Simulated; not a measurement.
# Si4Pt4La2, PBE: a self-consistent calculation at fixed positions

Program: an electronic-structure code (development build), plane waves with its own PAW datasets. The cell is strained, with displaced atoms. It was generated, and needn't be a real material.

## Input

Lengths are in Å, energies in eV and positions fractional. Keys for the starting density, mixing and convergence are left out.

```yaml
crystal:
  lattice:
    - [-2.177983, 6.196535, 4.869874]
    - [4.218892, -0.01572, -0.03922]
    - [2.146542, 1.995966, -4.792581]
  atoms:
    - { symbol: Si, position: [0.194674, 0.346346, 0.452692] }
    - { symbol: Si, position: [0.694607, 0.340551, 0.946887] }
    - { symbol: Si, position: [0.290209, 0.575802, 0.058176] }
    - { symbol: Si, position: [0.814269, 0.67102, 0.531474] }
    - { symbol: Pt, position: [0.395921, 0.279681, 0.834748] }
    - { symbol: Pt, position: [0.888869, 0.242807, 0.409308] }
    - { symbol: Pt, position: [0.131601, 0.688574, 0.679713] }
    - { symbol: Pt, position: [0.644082, 0.6724, 0.134659] }
    - { symbol: La, position: [0.998506, 0.990363, 0.966361] }
    - { symbol: La, position: [0.484552, 0.990669, 0.483055] }
kpoints:
  mp_grid: { grid: [3, 5, 4], shift: [0.0, 0.5, 0.0] }
magnetization:
  spin_polarized: false
scf:
  occupations: { method: fermi_dirac }
  lower_state_search: "off"
hamiltonian:
  pseudopotentials: { kind: paw }
  xc: pbe
basis:
  ecutwfc: 420
```

## Result

- Free energy: -65141.4272 eV per cell, -6514.1427 eV per atom (its zero depends on the PAW datasets)
- Energy extrapolated to zero smearing: -65141.3438 eV per cell
- Valence electrons: 110
- k-points at the start of the run: 31
- Spin: not polarised

Electrons near each atom are the smooth valence density's integral over a sphere (radii in Å: Si 1.40, Pt 1.40, La 1.40). The spheres may overlap, only waves up to 11 Å⁻¹ are summed, and the values aren't ionic charges.

| Atom | Electrons |
|---|---|
| Si 1 | 4.23 |
| Si 2 | 4.12 |
| Si 3 | 4.41 |
| Si 4 | 4.44 |
| Pt 5 | 17.50 |
| Pt 6 | 17.55 |
| Pt 7 | 17.63 |
| Pt 8 | 17.49 |
| La 9 | 8.45 |
| La 10 | 8.37 |

Long-wave Fourier components of the smooth valence density, as its integral over the cell times exp(-iG·r), in electrons:

| h k l | d, Å | Re | Im |
|---|---|---|---|
| 1 0 0 | 7.583 | 1.04 | 0.43 |
| 0 0 1 | 4.993 | -1.71 | 7.56 |
| 1 0 -1 | 4.791 | -42.6 | -1.34 |
| 1 -1 -1 | 3.887 | 12.3 | -2.98 |
| 0 1 0 | 3.834 | -6.06 | -2.18 |
| 2 0 0 | 3.792 | 7.01 | 0.87 |
| 1 0 1 | 3.741 | 11.6 | 1.78 |
| 0 1 1 | 3.675 | -2.58 | 4.78 |
| 1 -1 0 | 3.674 | 3.07 | -0.67 |
| 2 0 -1 | 3.497 | -0.44 | -11.9 |
| 2 -1 -1 | 3.277 | 0.59 | 6.49 |
| 1 1 0 | 3.216 | 2.49 | 2.30 |
| 2 -1 0 | 2.949 | -26.9 | 15.3 |
| 1 1 1 | 2.928 | -30.4 | 2.79 |

This state isn't known to be the ground state.
